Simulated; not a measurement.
# KCd4P3, RPBE: a self-consistent calculation at fixed positions

Program: an electronic-structure code (development build), plane waves with its own PAW datasets. The cell is a known structure type with other elements put in, at an estimated volume, with no exact symmetry. It was generated, and needn't be a real material.

## Input

Lengths are in Å, energies in eV and positions fractional. Keys for the starting density, mixing and convergence are left out.

```yaml
crystal:
  lattice:
    - [4.20180373, -0.02223273, 0.06491257]
    - [-2.12015656, 3.6188333, 0.0221151]
    - [-1.93146742, 1.38439832, 11.78371215]
  atoms:
    - { symbol: K, position: [0.546708, 0.536416, 0.498775] }
    - { symbol: Cd, position: [0.092607, 0.899142, 0.266421] }
    - { symbol: Cd, position: [0.899279, 0.130265, 0.729434] }
    - { symbol: Cd, position: [0.322257, 0.707412, 0.906069] }
    - { symbol: Cd, position: [0.723491, 0.310105, 0.096537] }
    - { symbol: P, position: [0.228114, 0.793422, 0.672674] }
    - { symbol: P, position: [0.780047, 0.252864, 0.300328] }
    - { symbol: P, position: [0.976669, 0.979835, 0.999029] }
kpoints:
  mp_grid: { grid: [5, 5, 2], shift: [0.0, 0.5, 0.0] }
magnetization:
  spin_polarized: false
scf:
  occupations: { method: fermi_dirac }
  lower_state_search: "off"
hamiltonian:
  pseudopotentials: { kind: paw }
  xc: rpbe
basis:
  ecutwfc: 420
```

## Result

- Free energy: -36870.1451 eV per cell, -4608.7681 eV per atom (its zero depends on the PAW datasets)
- Energy extrapolated to zero smearing: -36870.1420 eV per cell
- Valence electrons: 104
- k-points at the start of the run: 26
- Spin: not polarised

Electrons near each atom are the smooth valence density's integral over a sphere (radii in Å: K 1.40, Cd 1.40, P 1.39). The spheres may overlap, only waves up to 11 Å⁻¹ are summed, and the values aren't ionic charges.

| Atom | Electrons |
|---|---|
| K 1 | 7.88 |
| Cd 2 | 18.99 |
| Cd 3 | 18.91 |
| Cd 4 | 18.77 |
| Cd 5 | 18.89 |
| P 6 | 4.62 |
| P 7 | 4.82 |
| P 8 | 4.59 |

Long-wave Fourier components of the smooth valence density, as its integral over the cell times exp(-iG·r), in electrons:

| h k l | d, Å | Re | Im |
|---|---|---|---|
| 0 0 1 | 11.790 | 20.0 | -0.65 |
| 0 0 2 | 5.895 | -15.8 | -1.91 |
| 0 0 3 | 3.930 | 5.72 | 1.87 |
| 1 -1 -1 | 3.624 | 15.3 | 4.22 |
| 1 0 0 | 3.608 | 13.3 | 4.01 |
| 1 -1 0 | 3.580 | -13.5 | 2.06 |
| 0 1 0 | 3.577 | 10.2 | 0.01 |
| 0 1 1 | 3.554 | -3.37 | -0.49 |
| 1 0 -1 | 3.511 | -6.00 | 2.49 |
| 1 0 1 | 3.393 | 0.61 | -2.98 |
| 1 -1 -2 | 3.358 | 6.19 | -2.34 |
| 0 1 -1 | 3.305 | -2.15 | -0.02 |
| 1 -1 1 | 3.257 | -56.6 | 0.02 |
| 0 1 2 | 3.252 | -53.5 | 5.21 |

This state isn't known to be the ground state.
